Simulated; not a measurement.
# S8Sc4Mn2, a composed functional: a self-consistent calculation at fixed positions

Program: an electronic-structure code (development build), plane waves with its own PAW datasets. The cell is strained, with displaced atoms. It was generated, and needn't be a real material.

## Input

Lengths are in Å, energies in eV and positions fractional. Keys for the starting density, mixing and convergence are left out.

```yaml
crystal:
  lattice:
    - [-0.034804, 5.305331, 5.398182]
    - [5.328114, -0.08508, 5.448458]
    - [5.338812, 5.366306, -0.095778]
  atoms:
    - { symbol: S, position: [0.254972, 0.254061, 0.255953] }
    - { symbol: S, position: [0.289655, 0.738524, 0.739623] }
    - { symbol: S, position: [0.258115, 0.247299, 0.726709] }
    - { symbol: S, position: [0.731802, 0.26375, 0.753665] }
    - { symbol: S, position: [0.723958, 0.258932, 0.254442] }
    - { symbol: S, position: [0.721049, 0.733881, 0.781892] }
    - { symbol: S, position: [0.2574, 0.728567, 0.248978] }
    - { symbol: S, position: [0.714045, 0.777142, 0.265437] }
    - { symbol: Sc, position: [0.471939, 0.53605, 0.498269] }
    - { symbol: Sc, position: [0.016096, 0.491166, 0.488972] }
    - { symbol: Sc, position: [0.488536, 0.512027, 0.011857] }
    - { symbol: Sc, position: [0.517373, 0.011398, 0.487186] }
    - { symbol: Mn, position: [0.141441, 0.11627, 0.118766] }
    - { symbol: Mn, position: [0.882543, 0.890575, 0.885814] }
kpoints:
  mp_grid: { grid: [3, 3, 3], shift: [0.5, 0.0, 0.0] }
magnetization:
  spin_polarized: false
scf:
  occupations: { method: fermi_dirac }
  lower_state_search: "off"
hamiltonian:
  pseudopotentials: { kind: paw }
  xc: { exchange: slater, correlation: pbe }
basis:
  ecutwfc: 420
```

## Result

- Free energy: -22731.5862 eV per cell, -1623.6847 eV per atom (its zero depends on the PAW datasets)
- Energy extrapolated to zero smearing: -22731.1401 eV per cell
- Valence electrons: 122
- k-points at the start of the run: 14
- Spin: not polarised

Electrons near each atom are the smooth valence density's integral over a sphere (radii in Å: S 1.32, Sc 1.40, Mn 1.40). The spheres may overlap, only waves up to 11 Å⁻¹ are summed, and the values aren't ionic charges.

| Atom | Electrons |
|---|---|
| S 1 | 5.29 |
| S 2 | 5.32 |
| S 3 | 5.25 |
| S 4 | 5.20 |
| S 5 | 5.24 |
| S 6 | 5.19 |
| S 7 | 5.36 |
| S 8 | 5.28 |
| Sc 9 | 9.56 |
| Sc 10 | 9.44 |
| Sc 11 | 9.67 |
| Sc 12 | 9.61 |
| Mn 13 | 14.08 |
| Mn 14 | 14.08 |

Long-wave Fourier components of the smooth valence density, as its integral over the cell times exp(-iG·r), in electrons:

| h k l | d, Å | Re | Im |
|---|---|---|---|
| 0 0 1 | 6.298 | 0.83 | -2.58 |
| 0 1 0 | 6.282 | 0.73 | 0.98 |
| 1 0 0 | 6.205 | -5.22 | -3.70 |
| 1 1 1 | 6.152 | 4.56 | 0.82 |
| 1 1 0 | 5.470 | 1.50 | 0.47 |
| 1 0 1 | 5.377 | 0.37 | 2.67 |
| 0 1 1 | 5.351 | 2.91 | 0.52 |
| 0 1 -1 | 3.887 | 23.1 | 0.69 |
| 1 0 -1 | 3.841 | 23.3 | 0.30 |
| 1 2 1 | 3.809 | -23.0 | 1.48 |
| 1 -1 0 | 3.802 | 22.5 | 6.02 |
| 1 1 2 | 3.784 | -22.9 | 0.17 |
| 2 1 1 | 3.784 | -23.0 | 4.92 |
| 1 1 -1 | 3.317 | 26.7 | -3.22 |

This state isn't known to be the ground state.
